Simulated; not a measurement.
# TiMnF3, r2SCAN: a self-consistent calculation at fixed positions

Program: an electronic-structure code (development build), plane waves with its own PAW datasets. The cell is a known structure type with other elements put in, at an estimated volume. It was generated, and needn't be a real material.

## Input

Lengths are in Å, energies in eV and positions fractional. Keys for the starting density, mixing and convergence are left out.

```yaml
crystal:
  lattice:
    - [3.72177849, 0.0, 0.0]
    - [0.0, 3.72177849, 0.0]
    - [0.0, 0.0, 3.72177849]
  atoms:
    - { symbol: Ti, position: [0.5, 0.5, 0.5], spin: 1.0 }
    - { symbol: Mn, position: [0.0, 0.0, 0.0], spin: -4.5 }
    - { symbol: F, position: [0.5, 0.5, 0.0] }
    - { symbol: F, position: [0.0, 0.5, 0.5] }
    - { symbol: F, position: [0.5, 0.0, 0.5] }
kpoints:
  mp_grid: { grid: [5, 5, 5], shift: [0.0, 0.0, 0.0] }
magnetization:
  spin_polarized: true
scf:
  occupations: { method: fermi_dirac }
hamiltonian:
  pseudopotentials: { kind: paw }
  xc: r2scan
basis:
  ecutwfc: 500
```

## Result

- Free energy: -8837.6583 eV per cell, -1767.5317 eV per atom (its zero depends on the PAW datasets)
- Energy extrapolated to zero smearing: -8837.5839 eV per cell
- Valence electrons: 48
- k-points at the start of the run: 10
- Spin: collinear
- Total spin moment of the cell: about -3.6 μB

Electrons near each atom are the smooth valence density's integral over a sphere (radii in Å: Ti 1.40, Mn 1.40, F 0.96). The spheres may overlap, only waves up to 11 Å⁻¹ are summed, and the values aren't ionic charges. The spin moments are the program's own, from other spheres that don't overlap.

| Atom | Electrons | Spin moment, μB |
|---|---|---|
| Ti 1 | 12.96 | 0.98 |
| Mn 2 | 13.87 | -4.46 |
| F 3 | 6.89 | -0.04 |
| F 4 | 6.89 | -0.04 |
| F 5 | 6.89 | -0.04 |

Long-wave Fourier components of the smooth valence density, as its integral over the cell times exp(-iG·r), in electrons:

| h k l | d, Å | Re | Im |
|---|---|---|---|
| 0 0 1 | 3.722 | -2.86 | 0.00 |
| 0 1 0 | 3.722 | -2.86 | 0.00 |
| 1 0 0 | 3.722 | -2.86 | 0.00 |
| 0 1 1 | 2.632 | 11.1 | 0.00 |
| 0 1 -1 | 2.632 | 11.1 | 0.00 |
| 1 0 1 | 2.632 | 11.1 | 0.00 |
| 1 0 -1 | 2.632 | 11.1 | 0.00 |
| 1 1 0 | 2.632 | 11.1 | 0.00 |
| 1 -1 0 | 2.632 | 11.1 | 0.00 |
| 1 1 1 | 2.149 | 15.7 | 0.00 |
| 1 1 -1 | 2.149 | 15.7 | 0.00 |
| 1 -1 1 | 2.149 | 15.7 | 0.00 |
| 1 -1 -1 | 2.149 | 15.7 | 0.00 |
| 0 0 2 | 1.861 | 22.7 | 0.00 |

This state isn't known to be the ground state.
